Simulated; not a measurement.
# SH, r2SCAN: a self-consistent calculation at fixed positions

Program: an electronic-structure code (development build), plane waves with its own PAW datasets. The system is an isolated atom, molecule or cluster in a periodic box.

## Input

Lengths are in Å, energies in eV and positions fractional. Keys for the starting density, mixing and convergence are left out.

```yaml
crystal:
  lattice:
    - [10.002186, 0.0, 0.0]
    - [0.0, 10.355179, 0.0]
    - [0.0, 0.0, 10.397785]
  atoms:
    - { symbol: S, position: [0.507249233, 0.447976424, 0.460807221], spin: 1.0 }
    - { symbol: H, position: [0.492750767, 0.552023576, 0.539192779] }
kpoints:
  mp_grid: { grid: [1, 1, 1], shift: [0.0, 0.0, 0.0] }
magnetization:
  spin_polarized: true
scf:
  occupations: { method: fermi_dirac, width: 0.0166 }
hamiltonian:
  pseudopotentials: { kind: paw }
  xc: r2scan
basis:
  ecutwfc: 500
```

## Result

- Free energy: -920.3141 eV per cell, -460.1571 eV per atom (its zero depends on the PAW datasets)
- Energy extrapolated to zero smearing: -920.3141 eV per cell
- Valence electrons: 7
- k-points at the start of the run: 1
- Spin: collinear
- Total spin moment of the cell: about 1.0 μB

Electrons near each atom are the smooth valence density's integral over a sphere (radii in Å: S 1.32, H 0.66). The spheres may overlap, only waves up to 11 Å⁻¹ are summed, and the values aren't ionic charges. The spin moments are the program's own, from other spheres that don't overlap.

| Atom | Electrons | Spin moment, μB |
|---|---|---|
| S 1 | 5.15 | 0.14 |
| H 2 | 0.74 | -0.01 |

Long-wave Fourier components of the smooth valence density, as its integral over the cell times exp(-iG·r), in electrons:

| h k l | d, Å | Re | Im |
|---|---|---|---|
| 0 0 1 | 10.398 | -6.30 | -1.17 |
| 0 1 0 | 10.355 | -6.17 | -1.55 |
| 1 0 0 | 10.002 | -6.52 | 0.22 |
| 0 1 1 | 7.337 | 5.17 | 2.43 |
| 0 1 -1 | 7.337 | 5.95 | 0.35 |
| 1 0 1 | 7.208 | 5.94 | 0.88 |
| 1 0 -1 | 7.208 | 5.81 | -1.27 |
| 1 1 0 | 7.194 | 5.84 | 1.23 |
| 1 -1 0 | 7.194 | 5.67 | -1.61 |
| 1 1 1 | 5.916 | -4.96 | -2.08 |
| 1 1 -1 | 5.916 | -5.57 | -0.14 |
| 1 -1 1 | 5.916 | -5.54 | 0.50 |
| 1 -1 -1 | 5.916 | -4.68 | 2.39 |
| 0 0 2 | 5.199 | 4.61 | 1.74 |

This state isn't known to be the ground state.
